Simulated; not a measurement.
# LuNd3NGa10, PBE: a self-consistent calculation at fixed positions

Program: an electronic-structure code (development build), plane waves with its own PAW datasets. The cell is a stack of two films. It was generated, and needn't be a real material.

## Input

Lengths are in Å, energies in eV and positions fractional. Keys for the starting density, mixing and convergence are left out.

```yaml
crystal:
  lattice:
    - [4.683753, 0.003627, -0.042364]
    - [-0.003627, -4.634872, 0.079859]
    - [-0.130394, -0.245806, 14.470628]
  atoms:
    - { symbol: Lu, position: [0.963458, 0.968911, 0.287214] }
    - { symbol: Nd, position: [0.952559, 0.458261, 0.092969] }
    - { symbol: Nd, position: [0.480446, 0.45441, 0.281324] }
    - { symbol: Nd, position: [0.464148, 0.959318, 0.097871] }
    - { symbol: "N", position: [0.466461, 0.476039, 0.096801] }
    - { symbol: Ga, position: [0.042636, 0.180567, 0.755181] }
    - { symbol: Ga, position: [0.550407, 0.661252, 0.755071] }
    - { symbol: Ga, position: [0.53805, 0.15212, 0.459372] }
    - { symbol: Ga, position: [0.042683, 0.663723, 0.482589] }
    - { symbol: Ga, position: [0.549735, 0.170157, 0.857718] }
    - { symbol: Ga, position: [0.054538, 0.661498, 0.664613] }
    - { symbol: Ga, position: [0.048266, 0.178402, 0.933944] }
    - { symbol: Ga, position: [0.555851, 0.674262, 0.929982] }
    - { symbol: Ga, position: [0.537935, 0.683311, 0.582094] }
    - { symbol: Ga, position: [0.065478, 0.177579, 0.58533] }
kpoints:
  mp_grid: { grid: [4, 4, 2], shift: [0.5, 0.5, 0.0] }
magnetization:
  spin_polarized: false
scf:
  occupations: { method: fermi_dirac }
  lower_state_search: "off"
hamiltonian:
  pseudopotentials: { kind: paw }
  xc: pbe
basis:
  ecutwfc: 420
```

## Result

- Free energy: -74935.7080 eV per cell, -4995.7139 eV per atom (its zero depends on the PAW datasets)
- Energy extrapolated to zero smearing: -74934.9294 eV per cell
- Valence electrons: 202
- k-points at the start of the run: 16
- Spin: not polarised

Electrons near each atom are the smooth valence density's integral over a sphere (radii in Å: Lu 1.40, Nd 1.40, N 1.02, Ga 1.40). The spheres may overlap, only waves up to 11 Å⁻¹ are summed, and the values aren't ionic charges.

| Atom | Electrons |
|---|---|
| Lu 1 | 22.87 |
| Nd 2 | 11.77 |
| Nd 3 | 11.62 |
| Nd 4 | 11.78 |
| N 5 | 4.85 |
| Ga 6 | 12.08 |
| Ga 7 | 12.07 |
| Ga 8 | 11.82 |
| Ga 9 | 11.94 |
| Ga 10 | 12.22 |
| Ga 11 | 12.36 |
| Ga 12 | 12.09 |
| Ga 13 | 12.08 |
| Ga 14 | 12.08 |
| Ga 15 | 12.09 |

Long-wave Fourier components of the smooth valence density, as its integral over the cell times exp(-iG·r), in electrons:

| h k l | d, Å | Re | Im |
|---|---|---|---|
| 0 0 1 | 14.463 | -3.58 | 10.1 |
| 0 0 2 | 7.231 | -3.66 | -3.39 |
| 0 0 3 | 4.821 | 0.51 | 16.0 |
| 1 0 0 | 4.683 | 5.67 | 1.94 |
| 0 1 0 | 4.633 | 5.86 | 0.06 |
| 1 0 -1 | 4.479 | -21.4 | 10.5 |
| 0 1 1 | 4.457 | -1.61 | -24.2 |
| 1 0 1 | 4.432 | -12.8 | -0.10 |
| 0 1 -1 | 4.369 | -0.97 | -1.32 |
| 1 0 -2 | 3.963 | -1.22 | 7.87 |
| 0 1 2 | 3.963 | 8.54 | 17.8 |
| 1 0 2 | 3.899 | -22.5 | -14.8 |
| 0 1 -2 | 3.842 | -25.7 | -21.4 |
| 0 0 4 | 3.616 | 8.81 | -17.3 |

This state isn't known to be the ground state.
